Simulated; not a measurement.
# Te6Dy2, r2SCAN +U: a self-consistent calculation at fixed positions

Program: an electronic-structure code (development build), plane waves with its own PAW datasets. The cell is a known structure type with other elements put in, at an estimated volume. It was generated, and needn't be a real material.

## Input

Lengths are in Å, energies in eV and positions fractional. Keys for the starting density, mixing and convergence are left out.

```yaml
crystal:
  lattice:
    - [4.30987293, 0.0, 0.0]
    - [2.15493647, -12.815401, 0.0]
    - [0.0, 0.0, -4.32573674]
  atoms:
    - { symbol: Te, position: [0.99632, 0.85936, 0.25], spin: 0.0 }
    - { symbol: Te, position: [0.85568, 0.14064, 0.75], spin: 0.0 }
    - { symbol: Te, position: [0.21561, 0.40898, 0.75], spin: 0.0 }
    - { symbol: Te, position: [0.62459, 0.59102, 0.25], spin: 0.0 }
    - { symbol: Dy, position: [0.08919, 0.66162, 0.75], spin: 5.0 }
    - { symbol: Dy, position: [0.75081, 0.33838, 0.25], spin: 5.0 }
    - { symbol: Te, position: [0.35028, 0.14104, 0.25], spin: 0.0 }
    - { symbol: Te, position: [0.49132, 0.85896, 0.75], spin: 0.0 }
kpoints:
  mp_grid: { grid: [4, 2, 4], shift: [0.5, 0.5, 0.5] }
magnetization:
  spin_polarized: true
scf:
  occupations: { method: fermi_dirac, width: 0.0492 }
hamiltonian:
  pseudopotentials: { kind: paw }
  xc: r2scan
  hubbard:
    projectors: all-electron-ortho-atomic
    sites: [{ species: Dy, l: f, u_eff: 5.63 }]
basis:
  ecutwfc: 500
```

## Result

- Free energy: -63213.1310 eV per cell, -7901.6414 eV per atom (its zero depends on the PAW datasets)
- Energy extrapolated to zero smearing: -63213.1309 eV per cell
- Valence electrons: 136
- k-points at the start of the run: 8
- Spin: collinear
- Total spin moment of the cell: about 10.0 μB

Electrons near each atom are the smooth valence density's integral over a sphere (radii in Å: Te 1.40, Dy 1.40). The spheres may overlap, only waves up to 11 Å⁻¹ are summed, and the values aren't ionic charges. The spin moments are the program's own, from other spheres that don't overlap.

| Atom | Electrons | Spin moment, μB |
|---|---|---|
| Te 1 | 14.07 | -0.02 |
| Te 2 | 14.07 | -0.02 |
| Te 3 | 14.24 | -0.06 |
| Te 4 | 14.24 | -0.06 |
| Dy 5 | 17.57 | 5.07 |
| Dy 6 | 17.57 | 5.07 |
| Te 7 | 14.07 | -0.02 |
| Te 8 | 14.07 | -0.02 |

Long-wave Fourier components of the smooth valence density, as its integral over the cell times exp(-iG·r), in electrons:

| h k l | d, Å | Re | Im |
|---|---|---|---|
| 0 1 0 | 12.815 | -7.26 | 0.00 |
| 0 2 0 | 6.408 | -14.9 | 0.00 |
| 0 3 0 | 4.272 | -8.21 | 0.00 |
| 1 0 0 | 4.250 | 7.30 | 3.22 |
| 1 1 0 | 4.250 | 7.30 | 3.22 |
| 0 1 1 | 4.098 | -12.6 | 0.00 |
| 0 1 -1 | 4.098 | 12.6 | 0.00 |
| 1 2 0 | 3.848 | -10.1 | -5.74 |
| 1 -1 0 | 3.848 | -10.1 | -5.74 |
| 0 2 1 | 3.585 | 5.16 | 0.00 |
| 0 2 -1 | 3.585 | -5.16 | 0.00 |
| 1 3 0 | 3.299 | -4.69 | -2.12 |
| 1 -2 0 | 3.299 | -4.69 | -2.12 |
| 0 4 0 | 3.204 | -64.8 | 0.00 |

This state isn't known to be the ground state. An open f shell has many self-consistent states, and a run often ends in a higher one.
